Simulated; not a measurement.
# EuI2, a composed functional: a self-consistent calculation at fixed positions

Program: an electronic-structure code (development build), plane waves with its own PAW datasets. The cell is a known structure type with other elements put in, at an estimated volume. It was generated, and needn't be a real material.

## Input

Lengths are in Å, energies in eV and positions fractional. Keys for the starting density, mixing and convergence are left out.

```yaml
crystal:
  lattice:
    - [2.305036, 3.992435, 0.0]
    - [-2.305036, 3.992435, 0.0]
    - [0.0, 0.0, 7.162075]
  atoms:
    - { symbol: Eu, position: [0.0, 0.0, 0.0] }
    - { symbol: I, position: [0.33333, 0.33334, 0.25] }
    - { symbol: I, position: [0.66667, 0.66666, 0.75] }
kpoints:
  mp_grid: { grid: [3, 3, 2], shift: [0, 0, 0] }
magnetization:
  spin_polarized: false
scf:
  occupations: { method: fermi_dirac }
hamiltonian:
  pseudopotentials: { kind: paw }
  xc: { exchange: pbe, correlation: pbe, exx: { coeff: 0.184 } }
basis:
  ecutwfc: 420
```

## Result

The hybrid ran on the mesh above. Its free energy and density were then corrected to a 5×5×3 mesh, by adding the change that a PBE run showed between the two meshes.

- Free energy: -23794.5538 eV per cell, -7931.5179 eV per atom (its zero depends on the PAW datasets)
- Valence electrons: 51
- Spin: not polarised

Electrons near each atom are the smooth valence density's integral over a sphere (radii in Å: Eu 1.40, I 1.40). The spheres may overlap, only waves up to 11 Å⁻¹ are summed, and the values aren't ionic charges.

| Atom | Electrons |
|---|---|
| Eu 1 | 14.69 |
| I 2 | 15.16 |
| I 3 | 15.16 |

Long-wave Fourier components of the smooth valence density, as the integral over the cell of the density times exp(-iG·r), in electrons:

| h k l | d, Å | Re | Im |
|---|---|---|---|
| 0 0 1 | 7.162 | 14.9 | 0.00 |
| 0 1 0 | 3.992 | -0.62 | 0.00 |
| 1 0 0 | 3.992 | -0.62 | 0.00 |
| 1 1 0 | 3.992 | -0.61 | 0.00 |
| 0 0 2 | 3.581 | -12.1 | 0.00 |
| 0 1 1 | 3.487 | -8.92 | 0.00 |
| 0 1 -1 | 3.487 | 30.6 | 0.00 |
| 1 0 1 | 3.487 | -8.92 | 0.00 |
| 1 0 -1 | 3.487 | 30.6 | 0.00 |
| 1 1 1 | 3.487 | 30.5 | 0.00 |
| 1 1 -1 | 3.487 | -8.89 | 0.00 |
| 0 1 2 | 2.666 | 17.7 | 0.00 |
| 0 1 -2 | 2.666 | 17.9 | 0.00 |
| 1 0 2 | 2.666 | 17.7 | 0.00 |

This state isn't known to be the ground state. Spin polarisation was switched off, and a magnetic state may lie much lower.
